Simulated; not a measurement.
# NiSi7C8, PBE: a self-consistent calculation at fixed positions

Program: an electronic-structure code (development build), plane waves with its own PAW datasets. The cell is a crystal's, with a point defect. It was generated, and needn't be a real material.

## Input

Lengths are in Å, energies in eV and positions fractional. Keys for the starting density, mixing and convergence are left out.

```yaml
crystal:
  lattice:
    - [0.0, 4.33475792, 4.33475792]
    - [4.33475792, 0.0, 4.33475792]
    - [4.33475792, 4.33475792, 0.0]
  atoms:
    - { symbol: Ni, position: [0.0, 0.0, 0.0], spin: 2.0 }
    - { symbol: Si, position: [0.0, 0.0, 0.5] }
    - { symbol: Si, position: [0.0, 0.5, 0.0] }
    - { symbol: Si, position: [0.0, 0.5, 0.5] }
    - { symbol: Si, position: [0.5, 0.0, 0.0] }
    - { symbol: Si, position: [0.5, 0.0, 0.5] }
    - { symbol: Si, position: [0.5, 0.5, 0.0] }
    - { symbol: Si, position: [0.5, 0.5, 0.5] }
    - { symbol: C, position: [0.125, 0.125, 0.125] }
    - { symbol: C, position: [0.125, 0.125, 0.625] }
    - { symbol: C, position: [0.125, 0.625, 0.125] }
    - { symbol: C, position: [0.125, 0.625, 0.625] }
    - { symbol: C, position: [0.625, 0.125, 0.125] }
    - { symbol: C, position: [0.625, 0.125, 0.625] }
    - { symbol: C, position: [0.625, 0.625, 0.125] }
    - { symbol: C, position: [0.625, 0.625, 0.625] }
kpoints:
  mp_grid: { grid: [4, 4, 4], shift: [0.0, 0.0, 0.0] }
magnetization:
  spin_polarized: true
scf:
  occupations: { method: fermi_dirac }
hamiltonian:
  pseudopotentials: { kind: paw }
  xc: pbe
basis:
  ecutwfc: 420
total_charge: -2
```

## Result

- Free energy: -12274.7232 eV per cell, -767.1702 eV per atom (its zero depends on the PAW datasets)
- Energy extrapolated to zero smearing: -12274.6369 eV per cell
- Valence electrons: 80
- k-points at the start of the run: 8
- Spin: collinear, with every site's spin moment under 0.01 μB

Electrons near each atom are the smooth valence density's integral over a sphere (radii in Å: Ni 1.38, Si 1.40, C 1.06). The spheres may overlap, only waves up to 11 Å⁻¹ are summed, and the values aren't ionic charges.

| Atom | Electrons |
|---|---|
| Ni 1 | 18.88 |
| Si 2 | 4.72 |
| Si 3 | 4.72 |
| Si 4 | 4.72 |
| Si 5 | 4.72 |
| Si 6 | 4.72 |
| Si 7 | 4.72 |
| Si 8 | 4.69 |
| C 9 | 4.26 |
| C 10 | 4.26 |
| C 11 | 4.26 |
| C 12 | 4.34 |
| C 13 | 4.26 |
| C 14 | 4.34 |
| C 15 | 4.34 |
| C 16 | 4.34 |

Long-wave Fourier components of the smooth valence density, as its integral over the cell times exp(-iG·r), in electrons:

| h k l | d, Å | Re | Im |
|---|---|---|---|
| 0 0 1 | 5.005 | 13.7 | -0.09 |
| 0 1 0 | 5.005 | 13.7 | -0.09 |
| 1 0 0 | 5.005 | 13.7 | -0.09 |
| 1 1 1 | 5.005 | 13.7 | 0.09 |
| 0 1 1 | 4.335 | 13.4 | 0.00 |
| 1 0 1 | 4.335 | 13.4 | 0.00 |
| 1 1 0 | 4.335 | 13.4 | 0.00 |
| 0 1 -1 | 3.065 | 12.6 | 0.00 |
| 1 0 -1 | 3.065 | 12.6 | 0.00 |
| 1 1 2 | 3.065 | 12.6 | 0.00 |
| 1 2 1 | 3.065 | 12.6 | 0.00 |
| 1 -1 0 | 3.065 | 12.6 | 0.00 |
| 2 1 1 | 3.065 | 12.6 | 0.00 |
| 0 1 2 | 2.614 | 12.0 | 0.09 |

This state isn't known to be the ground state.
